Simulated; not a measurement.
# Ce2O2I2, PBE: a self-consistent calculation at fixed positions

Program: an electronic-structure code (development build), plane waves with its own PAW datasets. The cell is a known structure type with other elements put in, then strained and with its atoms displaced. It was generated, and needn't be a real material.

## Input

Lengths are in Å, energies in eV and positions fractional. Keys for the starting density, mixing and convergence are left out.

```yaml
crystal:
  lattice:
    - [4.01747, 0.002369, -0.004478]
    - [0.002369, 4.02606, -0.003807]
    - [-0.010041, -0.008536, 9.016325]
  atoms:
    - { symbol: Ce, position: [0.016334, 0.491752, 0.136849] }
    - { symbol: Ce, position: [0.495078, 0.980347, 0.874574] }
    - { symbol: O, position: [0.013659, 0.986085, 0.996155] }
    - { symbol: O, position: [0.505967, 0.507739, 0.995526] }
    - { symbol: I, position: [0.018227, 0.493439, 0.671335] }
    - { symbol: I, position: [0.507494, 0.015645, 0.320451] }
kpoints:
  mp_grid: { grid: [5, 5, 2], shift: [0.5, 0.5, 0.0] }
magnetization:
  spin_polarized: false
scf:
  occupations: { method: fermi_dirac }
  lower_state_search: "off"
hamiltonian:
  pseudopotentials: { kind: paw }
  xc: pbe
basis:
  ecutwfc: 420
```

## Result

- Free energy: -29322.3705 eV per cell, -4887.0618 eV per atom (its zero depends on the PAW datasets)
- Energy extrapolated to zero smearing: -29322.1002 eV per cell
- Valence electrons: 70
- k-points at the start of the run: 26
- Spin: not polarised

Electrons near each atom are the smooth valence density's integral over a sphere (radii in Å: Ce 1.40, O 0.95, I 1.40). The spheres may overlap, only waves up to 11 Å⁻¹ are summed, and the values aren't ionic charges.

| Atom | Electrons |
|---|---|
| Ce 1 | 9.42 |
| Ce 2 | 9.51 |
| O 3 | 5.73 |
| O 4 | 5.73 |
| I 5 | 15.16 |
| I 6 | 15.18 |

Long-wave Fourier components of the smooth valence density, as its integral over the cell times exp(-iG·r), in electrons:

| h k l | d, Å | Re | Im |
|---|---|---|---|
| 0 0 1 | 9.016 | 11.7 | -0.55 |
| 0 0 2 | 4.508 | -6.04 | -0.20 |
| 0 1 0 | 4.026 | -0.12 | -0.55 |
| 1 0 0 | 4.018 | -0.10 | -2.01 |
| 0 1 -1 | 3.679 | 2.29 | 13.9 |
| 0 1 1 | 3.674 | -0.57 | -10.4 |
| 1 0 -1 | 3.673 | -2.24 | -12.5 |
| 1 0 1 | 3.667 | 0.49 | 11.7 |
| 0 1 -2 | 3.006 | 0.27 | -24.0 |
| 0 0 3 | 3.005 | 21.6 | 3.08 |
| 1 0 -2 | 3.003 | 1.85 | 25.7 |
| 0 1 2 | 3.000 | -0.57 | 27.0 |
| 1 0 2 | 2.996 | -1.46 | -25.3 |
| 1 1 0 | 2.845 | -18.7 | 1.29 |

This state isn't known to be the ground state.
